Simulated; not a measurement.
# ScGaNi2, PBE: a self-consistent calculation at fixed positions

Program: an electronic-structure code (development build), plane waves with its own PAW datasets. The cell matches entry 1523490 of the Crystallography Open Database, at 0.990 times its volume per atom.

## Input

Lengths are in Å, energies in eV and positions fractional. Keys for the starting density, mixing and convergence are left out.

```yaml
crystal:
  lattice:
    - [0.0, 3.001973, 3.001973]
    - [3.001973, 0.0, 3.001973]
    - [3.001973, 3.001973, 0.0]
  atoms:
    - { symbol: Sc, position: [0.5, 0.5, 0.5] }
    - { symbol: Ga, position: [0.0, 0.0, 0.0] }
    - { symbol: Ni, position: [0.25, 0.25, 0.25] }
    - { symbol: Ni, position: [0.75, 0.75, 0.75] }
kpoints:
  mp_grid: { grid: [5, 5, 5], shift: [0.0, 0.0, 0.0] }
magnetization:
  spin_polarized: false
scf:
  occupations: { method: fermi_dirac }
  lower_state_search: "off"
hamiltonian:
  pseudopotentials: { kind: paw }
  xc: pbe
basis:
  ecutwfc: 420
```

## Result

- Free energy: -17600.5509 eV per cell, -4400.1377 eV per atom (its zero depends on the PAW datasets)
- Energy extrapolated to zero smearing: -17600.5024 eV per cell
- Valence electrons: 60
- k-points at the start of the run: 10
- Spin: not polarised

Electrons near each atom are the smooth valence density's integral over a sphere (radii in Å: Sc 1.40, Ga 1.40, Ni 1.38). The spheres may overlap, only waves up to 11 Å⁻¹ are summed, and the values aren't ionic charges.

| Atom | Electrons |
|---|---|
| Sc 1 | 9.95 |
| Ga 2 | 12.41 |
| Ni 3 | 17.81 |
| Ni 4 | 17.81 |

Long-wave Fourier components of the smooth valence density, as its integral over the cell times exp(-iG·r), in electrons:

| h k l | d, Å | Re | Im |
|---|---|---|---|
| 0 0 1 | 3.466 | 2.67 | 0.00 |
| 0 1 0 | 3.466 | 2.67 | 0.00 |
| 1 0 0 | 3.466 | 2.67 | 0.00 |
| 1 1 1 | 3.466 | 2.67 | 0.00 |
| 0 1 1 | 3.002 | -11.8 | 0.00 |
| 1 0 1 | 3.002 | -11.8 | 0.00 |
| 1 1 0 | 3.002 | -11.8 | 0.00 |
| 0 1 -1 | 2.123 | 33.5 | 0.00 |
| 1 0 -1 | 2.123 | 33.5 | 0.00 |
| 1 1 2 | 2.123 | 33.5 | 0.00 |
| 1 2 1 | 2.123 | 33.5 | 0.00 |
| 1 -1 0 | 2.123 | 33.5 | 0.00 |
| 2 1 1 | 2.123 | 33.5 | 0.00 |
| 1 1 -1 | 1.810 | 2.87 | 0.00 |

This state isn't known to be the ground state.
